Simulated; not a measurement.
# NBrSr2, r2SCAN: a self-consistent calculation at fixed positions

Program: an electronic-structure code (development build), plane waves with its own PAW datasets. The cell is a known structure type with other elements put in, at an estimated volume, with no exact symmetry. It was generated, and needn't be a real material.

## Input

Lengths are in Å, energies in eV and positions fractional. Keys for the starting density, mixing and convergence are left out.

```yaml
crystal:
  lattice:
    - [1.99670899, 3.44278005, 0.04450499]
    - [-2.00648752, 3.4484257, 0.06629056]
    - [-0.03576637, -2.1824792, 7.11126822]
  atoms:
    - { symbol: "N", position: [0.480044, 0.496532, 0.491956] }
    - { symbol: Br, position: [0.988073, 0.013797, 0.014191] }
    - { symbol: Sr, position: [0.205064, 0.249588, 0.694277] }
    - { symbol: Sr, position: [0.772619, 0.777276, 0.308433] }
kpoints:
  mp_grid: { grid: [5, 5, 3], shift: [0.5, 0.5, 0.0] }
magnetization:
  spin_polarized: false
scf:
  occupations: { method: gaussian, width: 0.0605 }
  lower_state_search: "off"
hamiltonian:
  pseudopotentials: { kind: paw }
  xc: r2scan
basis:
  ecutwfc: 500
```

## Result

- Free energy: -10293.8331 eV per cell, -2573.4583 eV per atom (its zero depends on the PAW datasets)
- Energy extrapolated to zero smearing: -10293.8331 eV per cell
- Valence electrons: 32
- k-points at the start of the run: 38
- Spin: not polarised

Electrons near each atom are the smooth valence density's integral over a sphere (radii in Å: N 1.02, Br 1.40, Sr 1.40). The spheres may overlap, only waves up to 11 Å⁻¹ are summed, and the values aren't ionic charges.

| Atom | Electrons |
|---|---|
| N 1 | 4.66 |
| Br 2 | 6.19 |
| Sr 3 | 8.07 |
| Sr 4 | 8.11 |

Long-wave Fourier components of the smooth valence density, as the integral over the cell of the density times exp(-iG·r), in electrons:

| h k l | d, Å | Re | Im |
|---|---|---|---|
| 0 0 1 | 7.145 | -4.92 | -0.77 |
| 0 0 2 | 3.573 | -0.57 | -0.12 |
| 0 1 0 | 3.434 | 0.50 | -0.47 |
| 1 0 0 | 3.417 | 1.83 | -0.06 |
| 1 1 -1 | 3.384 | 0.17 | -0.14 |
| 1 1 0 | 3.310 | -2.64 | 0.67 |
| 1 0 -1 | 3.284 | -2.96 | 0.04 |
| 0 1 -1 | 3.273 | -2.65 | 0.65 |
| 0 1 1 | 2.944 | 14.5 | -1.00 |
| 1 0 1 | 2.914 | 13.8 | 1.04 |
| 1 1 -2 | 2.856 | 14.1 | 0.64 |
| 1 1 1 | 2.728 | 4.27 | -0.96 |
| 1 0 -2 | 2.682 | 2.94 | 0.82 |
| 0 1 -2 | 2.662 | 3.81 | 0.13 |

This state isn't known to be the ground state.
